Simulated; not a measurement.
# Sn2Li2Pd4, PBE: a self-consistent calculation at fixed positions

Program: an electronic-structure code (development build), plane waves with its own PAW datasets. The cell is a slab in vacuum. It was generated, and needn't be a real material.

## Input

Lengths are in Å, energies in eV and positions fractional. Keys for the starting density, mixing and convergence are left out.

```yaml
crystal:
  lattice:
    - [4.499473, 0.0, 0.0]
    - [-2.475392, -3.706499, 0.0]
    - [0.0, 0.0, 18.24903]
  atoms:
    - { symbol: Sn, position: [0.296561, 0.683481, 0.171991] }
    - { symbol: Sn, position: [0.646016, 0.388745, 0.395226] }
    - { symbol: Li, position: [0.592997, 0.283365, 0.090637] }
    - { symbol: Li, position: [0.118423, 0.094644, 0.267827] }
    - { symbol: Pd, position: [0.305585, 0.666676, 0.02243] }
    - { symbol: Pd, position: [0.68242, 0.373411, 0.217857] }
    - { symbol: Pd, position: [0.046431, 0.054106, 0.118589] }
    - { symbol: Pd, position: [0.362507, 0.704062, 0.3209] }
kpoints:
  mp_grid: { grid: [5, 5, 1], shift: [0.0, 0.0, 0.0] }
magnetization:
  spin_polarized: false
scf:
  occupations: { method: fermi_dirac }
  lower_state_search: "off"
hamiltonian:
  pseudopotentials: { kind: paw }
  xc: pbe
basis:
  ecutwfc: 420
```

## Result

- Free energy: -40349.7428 eV per cell, -5043.7178 eV per atom (its zero depends on the PAW datasets)
- Energy extrapolated to zero smearing: -40349.6824 eV per cell
- Valence electrons: 106
- k-points at the start of the run: 13
- Spin: not polarised

Electrons near each atom are the smooth valence density's integral over a sphere (radii in Å: Sn 1.40, Li 1.40, Pd 1.40). The spheres may overlap, only waves up to 11 Å⁻¹ are summed, and the values aren't ionic charges.

| Atom | Electrons |
|---|---|
| Sn 1 | 12.56 |
| Sn 2 | 12.05 |
| Li 3 | 3.46 |
| Li 4 | 3.11 |
| Pd 5 | 17.06 |
| Pd 6 | 17.43 |
| Pd 7 | 17.36 |
| Pd 8 | 17.23 |

Long-wave Fourier components of the smooth valence density, as its integral over the cell times exp(-iG·r), in electrons:

| h k l | d, Å | Re | Im |
|---|---|---|---|
| 0 0 1 | 18.249 | 24.3 | -73.0 |
| 0 0 2 | 9.124 | -14.2 | -15.4 |
| 0 0 3 | 6.083 | 4.53 | -12.3 |
| 0 0 4 | 4.562 | -7.85 | -1.78 |
| 1 -1 0 | 3.949 | -14.2 | 4.28 |
| 1 -1 1 | 3.860 | -2.32 | 21.1 |
| 1 -1 -1 | 3.860 | 1.48 | 3.64 |
| 1 0 0 | 3.742 | -14.8 | -16.4 |
| 0 1 0 | 3.707 | -17.1 | 9.77 |
| 1 0 1 | 3.666 | 3.25 | -6.94 |
| 1 0 -1 | 3.666 | 15.0 | -28.0 |
| 0 0 5 | 3.650 | 12.0 | 5.97 |
| 0 1 1 | 3.632 | 8.19 | 19.2 |
| 0 1 -1 | 3.632 | 3.30 | -3.34 |

This state isn't known to be the ground state.
